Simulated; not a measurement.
# CsCd4As3, PBE0: a self-consistent calculation at fixed positions

Program: an electronic-structure code (development build), plane waves with its own PAW datasets. The cell is strained, with displaced atoms. It was generated, and needn't be a real material.

## Input

Lengths are in Å, energies in eV and positions fractional. Keys for the starting density, mixing and convergence are left out.

```yaml
crystal:
  lattice:
    - [4.572402, 0.052682, 0.001648]
    - [0.052682, 4.58267, -0.020206]
    - [0.003952, -0.048447, 11.052497]
  atoms:
    - { symbol: Cs, position: [0.001554, 0.992522, 0.497391] }
    - { symbol: Cd, position: [0.039103, 0.507951, 0.16352] }
    - { symbol: Cd, position: [0.51106, 0.975977, 0.156177] }
    - { symbol: Cd, position: [0.995248, 0.488434, 0.827395] }
    - { symbol: Cd, position: [0.470403, 0.041106, 0.846816] }
    - { symbol: As, position: [0.529261, 0.480916, 0.295139] }
    - { symbol: As, position: [0.549447, 0.503878, 0.722517] }
    - { symbol: As, position: [0.005055, 0.043974, 0.981245] }
kpoints:
  mp_grid: { grid: [2, 2, 1], shift: [0, 0, 0] }
magnetization:
  spin_polarized: false
scf:
  occupations: { method: fermi_dirac, width: 0.1341 }
hamiltonian:
  pseudopotentials: { kind: paw }
  xc: pbe0
basis:
  ecutwfc: 420
```

## Result

The hybrid ran on the mesh above. Its free energy and density were then corrected to a 4×4×2 mesh, by adding the change that a PBE run showed between the two meshes.

- Free energy: -53278.1468 eV per cell, -6659.7683 eV per atom (its zero depends on the PAW datasets)
- Valence electrons: 134
- k-points at the start of the run: 4
- Spin: not polarised

Electrons near each atom are the smooth valence density's integral over a sphere (radii in Å: Cs 1.40, Cd 1.40, As 1.40). The spheres may overlap, only waves up to 11 Å⁻¹ are summed, and the values aren't ionic charges.

| Atom | Electrons |
|---|---|
| Cs 1 | 6.67 |
| Cd 2 | 18.68 |
| Cd 3 | 18.65 |
| Cd 4 | 18.87 |
| Cd 5 | 18.79 |
| As 6 | 14.00 |
| As 7 | 14.22 |
| As 8 | 14.11 |

Long-wave Fourier components of the smooth valence density, as its integral over the cell times exp(-iG·r), in electrons:

| h k l | d, Å | Re | Im |
|---|---|---|---|
| 0 0 1 | 11.052 | 40.5 | 2.30 |
| 0 0 2 | 5.526 | -35.3 | 5.10 |
| 0 1 0 | 4.582 | -8.38 | -6.45 |
| 1 0 0 | 4.572 | -6.70 | 0.25 |
| 0 1 -1 | 4.246 | 8.25 | -4.31 |
| 1 0 1 | 4.226 | 8.20 | -1.92 |
| 1 0 -1 | 4.223 | 12.0 | -7.06 |
| 0 1 1 | 4.219 | 19.8 | -4.32 |
| 0 0 3 | 3.684 | -38.9 | -0.37 |
| 0 1 -2 | 3.542 | 30.2 | -2.46 |
| 1 0 2 | 3.524 | 29.8 | -3.35 |
| 1 0 -2 | 3.521 | 29.5 | -3.32 |
| 0 1 2 | 3.512 | 47.2 | 0.10 |
| 1 1 0 | 3.274 | -21.5 | -4.80 |

This state isn't known to be the ground state.
